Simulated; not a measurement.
# GdO6Cs2, a composed functional: a self-consistent calculation at fixed positions

Program: an electronic-structure code (development build), plane waves with its own PAW datasets. The cell is a known structure type with other elements put in, at an estimated volume. It was generated, and needn't be a real material.

## Input

Lengths are in Å, energies in eV and positions fractional. Keys for the starting density, mixing and convergence are left out.

```yaml
crystal:
  lattice:
    - [3.176503, 5.501861, 0.0]
    - [-3.176503, 5.501861, 0.0]
    - [0.0, 0.0, 4.965454]
  atoms:
    - { symbol: Gd, position: [0.0, 0.0, 0.0] }
    - { symbol: O, position: [0.16, 0.68, 0.198] }
    - { symbol: O, position: [0.16, 0.16, 0.198] }
    - { symbol: O, position: [0.68, 0.16, 0.198] }
    - { symbol: O, position: [0.84, 0.32, 0.802] }
    - { symbol: O, position: [0.32, 0.84, 0.802] }
    - { symbol: O, position: [0.84, 0.84, 0.802] }
    - { symbol: Cs, position: [0.3333, 0.3334, 0.692] }
    - { symbol: Cs, position: [0.6667, 0.6666, 0.308] }
kpoints:
  mp_grid: { grid: [3, 3, 4], shift: [0.0, 0.0, 0.0] }
magnetization:
  spin_polarized: false
scf:
  occupations: { method: tetrahedron }
  lower_state_search: "off"
hamiltonian:
  pseudopotentials: { kind: paw }
  xc: { exchange: { rpbe: 0.83, b88: 0.17 }, correlation: pbesol }
basis:
  ecutwfc: 420
```

## Result

- Free energy: -24153.5123 eV per cell, -2683.7236 eV per atom (its zero depends on the PAW datasets)
- Valence electrons: 72
- k-points at the start of the run: 14
- Spin: not polarised

Electrons near each atom are the smooth valence density's integral over a sphere (radii in Å: Gd 1.40, O 0.95, Cs 1.40). The spheres may overlap, only waves up to 11 Å⁻¹ are summed, and the values aren't ionic charges.

| Atom | Electrons |
|---|---|
| Gd 1 | 17.00 |
| O 2 | 5.42 |
| O 3 | 5.42 |
| O 4 | 5.42 |
| O 5 | 5.42 |
| O 6 | 5.42 |
| O 7 | 5.42 |
| Cs 8 | 6.71 |
| Cs 9 | 6.71 |

Long-wave Fourier components of the smooth valence density, as its integral over the cell times exp(-iG·r), in electrons:

| h k l | d, Å | Re | Im |
|---|---|---|---|
| 0 1 0 | 5.502 | 15.7 | 0.00 |
| 1 1 0 | 5.502 | 15.7 | 0.00 |
| 1 0 0 | 5.502 | 15.7 | 0.00 |
| 0 0 1 | 4.965 | 20.5 | 0.00 |
| 0 1 1 | 3.686 | 15.3 | 0.00 |
| 0 1 -1 | 3.686 | 16.1 | 0.00 |
| 1 0 1 | 3.686 | 15.3 | 0.00 |
| 1 0 -1 | 3.686 | 16.1 | 0.00 |
| 1 1 1 | 3.686 | 16.1 | 0.00 |
| 1 1 -1 | 3.686 | 15.3 | 0.00 |
| 1 2 0 | 3.176 | 8.63 | 0.00 |
| 1 -1 0 | 3.176 | 8.63 | 0.00 |
| 2 1 0 | 3.176 | 8.63 | 0.00 |
| 0 2 0 | 2.751 | -5.16 | 0.00 |

This state isn't known to be the ground state.
